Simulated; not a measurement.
# Cd4Te6Cs2, PBE: a self-consistent calculation at fixed positions

Program: an electronic-structure code (development build), plane waves with its own PAW datasets. The cell is a known structure type with other elements put in, then strained and with its atoms displaced. It was generated, and needn't be a real material.

## Input

Lengths are in Å, energies in eV and positions fractional. Keys for the starting density, mixing and convergence are left out.

```yaml
crystal:
  lattice:
    - [4.522644, 5.236896, -0.08809]
    - [4.482076, -5.20107, -0.106215]
    - [1.572089, -0.008822, -7.743841]
  atoms:
    - { symbol: Cd, position: [0.14421, 0.868897, 0.003207] }
    - { symbol: Cd, position: [0.859862, 0.142411, 0.503522] }
    - { symbol: Cd, position: [0.642329, 0.343207, 0.948892] }
    - { symbol: Cd, position: [0.365328, 0.643685, 0.430529] }
    - { symbol: Te, position: [0.193901, 0.11286, 0.677422] }
    - { symbol: Te, position: [0.103031, 0.19417, 0.172919] }
    - { symbol: Te, position: [0.046557, 0.45697, 0.950403] }
    - { symbol: Te, position: [0.448413, 0.027577, 0.465942] }
    - { symbol: Te, position: [0.424529, 0.356447, 0.247876] }
    - { symbol: Te, position: [0.350601, 0.433145, 0.733772] }
    - { symbol: Cs, position: [0.610539, 0.87017, 0.949739] }
    - { symbol: Cs, position: [0.873527, 0.600249, 0.433109] }
kpoints:
  mp_grid: { grid: [3, 3, 3], shift: [0.5, 0.5, 0.0] }
magnetization:
  spin_polarized: false
scf:
  occupations: { method: fermi_dirac }
  lower_state_search: "off"
hamiltonian:
  pseudopotentials: { kind: paw }
  xc: pbe
basis:
  ecutwfc: 420
```

## Result

- Free energy: -86228.8689 eV per cell, -7185.7391 eV per atom (its zero depends on the PAW datasets)
- Energy extrapolated to zero smearing: -86228.7430 eV per cell
- Valence electrons: 194
- k-points at the start of the run: 14
- Spin: not polarised

Electrons near each atom are the smooth valence density's integral over a sphere (radii in Å: Cd 1.40, Te 1.40, Cs 1.40). The spheres may overlap, only waves up to 11 Å⁻¹ are summed, and the values aren't ionic charges.

| Atom | Electrons |
|---|---|
| Cd 1 | 18.83 |
| Cd 2 | 18.81 |
| Cd 3 | 18.87 |
| Cd 4 | 18.97 |
| Te 5 | 14.49 |
| Te 6 | 14.44 |
| Te 7 | 14.40 |
| Te 8 | 14.38 |
| Te 9 | 14.43 |
| Te 10 | 14.49 |
| Cs 11 | 6.72 |
| Cs 12 | 6.72 |

Long-wave Fourier components of the smooth valence density, as its integral over the cell times exp(-iG·r), in electrons:

| h k l | d, Å | Re | Im |
|---|---|---|---|
| 0 0 1 | 7.708 | -0.21 | -1.23 |
| 1 0 0 | 6.750 | -5.81 | -38.4 |
| 0 1 0 | 6.694 | -4.20 | -37.9 |
| 1 0 1 | 5.558 | 18.4 | 4.08 |
| 0 1 1 | 5.542 | -12.6 | -2.15 |
| 1 -1 0 | 5.219 | 7.20 | 2.97 |
| 1 0 -1 | 4.705 | 19.7 | -3.06 |
| 0 1 -1 | 4.676 | -18.9 | -0.76 |
| 1 1 0 | 4.393 | 28.3 | -3.21 |
| 1 -1 -1 | 4.329 | -5.40 | -34.0 |
| 1 -1 1 | 4.314 | 3.09 | -36.3 |
| 1 1 1 | 4.239 | -0.85 | -0.96 |
| 0 0 2 | 3.854 | 43.6 | 16.1 |
| 0 1 2 | 3.617 | -0.17 | -3.07 |

This state isn't known to be the ground state.
